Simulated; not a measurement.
# Sn2Al2Sr3, PBE: a self-consistent calculation at fixed positions

Program: an electronic-structure code (development build), plane waves with its own PAW datasets. The cell is a slab in vacuum. It was generated, and needn't be a real material.

## Input

Lengths are in Å, energies in eV and positions fractional. Keys for the starting density, mixing and convergence are left out.

```yaml
crystal:
  lattice:
    - [10.769821, 0.0, 0.0]
    - [-1.468665, 4.629009, 0.0]
    - [0.0, 0.0, 20.65635469]
  atoms:
    - { symbol: Sn, position: [0.747525, 0.379309, 0.47479131] }
    - { symbol: Sn, position: [0.29815, 0.654803, 0.41149565] }
    - { symbol: Al, position: [0.926866, 0.443245, 0.55996116] }
    - { symbol: Al, position: [0.180614, 0.592882, 0.53618297] }
    - { symbol: Sr, position: [0.01637, 0.008619, 0.44089685] }
    - { symbol: Sr, position: [0.413536, 0.210732, 0.51031218] }
    - { symbol: Sr, position: [0.71801, 0.857576, 0.58850436] }
kpoints:
  mp_grid: { grid: [2, 4, 1], shift: [0.0, 0.5, 0.0] }
magnetization:
  spin_polarized: false
scf:
  occupations: { method: cold, width: 0.011 }
  lower_state_search: "off"
hamiltonian:
  pseudopotentials: { kind: paw }
  xc: pbe
efield:
  axis: 3
  dipole_correction: true
basis:
  ecutwfc: 420
```

## Result

- Free energy: -23754.0769 eV per cell, -3393.4396 eV per atom (its zero depends on the PAW datasets)
- Energy extrapolated to zero smearing: -23754.0764 eV per cell
- Valence electrons: 64
- k-points at the start of the run: 4
- Spin: not polarised

Electrons near each atom are the smooth valence density's integral over a sphere (radii in Å: Sn 1.40, Al 1.40, Sr 1.40). The spheres may overlap, only waves up to 11 Å⁻¹ are summed, and the values aren't ionic charges.

| Atom | Electrons |
|---|---|
| Sn 1 | 12.27 |
| Sn 2 | 12.15 |
| Al 3 | 1.98 |
| Al 4 | 1.84 |
| Sr 5 | 7.95 |
| Sr 6 | 7.99 |
| Sr 7 | 8.00 |

Long-wave Fourier components of the smooth valence density, as its integral over the cell times exp(-iG·r), in electrons:

| h k l | d, Å | Re | Im |
|---|---|---|---|
| 0 0 1 | 20.656 | -58.1 | -5.55 |
| 0 0 2 | 10.328 | 42.8 | 9.91 |
| 1 0 0 | 10.265 | -1.20 | 2.51 |
| 1 0 1 | 9.193 | -7.82 | -4.22 |
| 1 0 -1 | 9.193 | 10.1 | -1.86 |
| 1 0 2 | 7.281 | 12.9 | 6.80 |
| 1 0 -2 | 7.281 | -15.1 | 1.93 |
| 0 0 3 | 6.886 | -23.8 | -12.2 |
| 1 0 3 | 5.718 | -11.7 | -9.58 |
| 1 0 -3 | 5.718 | 14.2 | -2.17 |
| 0 0 4 | 5.164 | 7.00 | 12.3 |
| 2 0 0 | 5.133 | -17.3 | 8.18 |
| 2 0 1 | 4.981 | 18.6 | -6.33 |
| 2 0 -1 | 4.981 | 11.5 | -8.78 |

This state isn't known to be the ground state.
